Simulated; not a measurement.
# O12Ba3Lu4, r2SCAN: a self-consistent calculation at fixed positions

Program: an electronic-structure code (development build), plane waves with its own PAW datasets. The cell is a crystal's, with a point defect. It was generated, and needn't be a real material.

## Input

Lengths are in Å, energies in eV and positions fractional. Keys for the starting density, mixing and convergence are left out.

```yaml
crystal:
  lattice:
    - [8.6614, 0.070946, 0.061875]
    - [0.070946, 8.511844, -0.052654]
    - [0.030938, -0.026327, 4.362406]
  atoms:
    - { symbol: O, position: [0.99402, 0.254936, 0.491557] }
    - { symbol: O, position: [0.9957, 0.744885, 0.50975] }
    - { symbol: O, position: [0.500826, 0.247041, 0.497889] }
    - { symbol: O, position: [0.49971, 0.748301, 0.516975] }
    - { symbol: O, position: [0.240842, 0.997145, 0.498199] }
    - { symbol: O, position: [0.26073, 0.497474, 0.513676] }
    - { symbol: O, position: [0.750033, 0.995009, 0.504829] }
    - { symbol: O, position: [0.744576, 0.48679, 0.508105] }
    - { symbol: O, position: [0.251039, 0.231592, 0.009074] }
    - { symbol: O, position: [0.253348, 0.750323, 0.000453] }
    - { symbol: O, position: [0.750021, 0.253324, 0.988063] }
    - { symbol: O, position: [0.743576, 0.745, 0.978846] }
    - { symbol: Ba, position: [0.002747, 0.004412, 0.001808] }
    - { symbol: Ba, position: [0.997714, 0.504416, 0.99922] }
    - { symbol: Ba, position: [0.498336, 0.498497, 0.006083] }
    - { symbol: Lu, position: [0.255741, 0.250978, 0.505508] }
    - { symbol: Lu, position: [0.254163, 0.760817, 0.484256] }
    - { symbol: Lu, position: [0.754617, 0.245502, 0.48343] }
    - { symbol: Lu, position: [0.748685, 0.75256, 0.498944] }
kpoints:
  mp_grid: { grid: [2, 2, 4], shift: [0.0, 0.5, 0.0] }
magnetization:
  spin_polarized: false
scf:
  occupations: { method: fermi_dirac }
  lower_state_search: "off"
hamiltonian:
  pseudopotentials: { kind: paw }
  xc: r2scan
basis:
  ecutwfc: 500
```

## Result

- Free energy: -83709.4415 eV per cell, -4405.7601 eV per atom (its zero depends on the PAW datasets)
- Energy extrapolated to zero smearing: -83709.0071 eV per cell
- Valence electrons: 202
- k-points at the start of the run: 8
- Spin: not polarised

Electrons near each atom are the smooth valence density's integral over a sphere (radii in Å: O 0.95, Ba 1.40, Lu 1.40). The spheres may overlap, only waves up to 11 Å⁻¹ are summed, and the values aren't ionic charges.

| Atom | Electrons |
|---|---|
| O 1 | 5.65 |
| O 2 | 5.63 |
| O 3 | 5.56 |
| O 4 | 5.57 |
| O 5 | 5.64 |
| O 6 | 5.64 |
| O 7 | 5.61 |
| O 8 | 5.64 |
| O 9 | 5.58 |
| O 10 | 5.60 |
| O 11 | 5.59 |
| O 12 | 5.60 |
| Ba 13 | 7.32 |
| Ba 14 | 7.32 |
| Ba 15 | 7.32 |
| Lu 16 | 23.25 |
| Lu 17 | 23.31 |
| Lu 18 | 23.37 |
| Lu 19 | 23.29 |

Long-wave Fourier components of the smooth valence density, as its integral over the cell times exp(-iG·r), in electrons:

| h k l | d, Å | Re | Im |
|---|---|---|---|
| 1 0 0 | 8.660 | 6.73 | 0.32 |
| 0 1 0 | 8.511 | -5.76 | -0.38 |
| 1 1 0 | 6.121 | 8.08 | -2.34 |
| 1 -1 0 | 6.020 | 7.21 | -0.69 |
| 0 0 1 | 4.362 | -85.4 | -1.61 |
| 2 0 0 | 4.330 | -85.2 | 3.71 |
| 0 2 0 | 4.255 | -84.8 | 1.92 |
| 1 0 1 | 3.918 | 5.01 | -0.89 |
| 0 1 -1 | 3.901 | -5.28 | 1.03 |
| 2 1 0 | 3.885 | -5.45 | -1.10 |
| 1 0 -1 | 3.873 | 5.99 | -0.12 |
| 0 1 1 | 3.862 | -7.37 | -0.50 |
| 1 2 0 | 3.845 | 7.10 | -1.23 |
| 2 -1 0 | 3.833 | -9.60 | -1.46 |

This state isn't known to be the ground state.
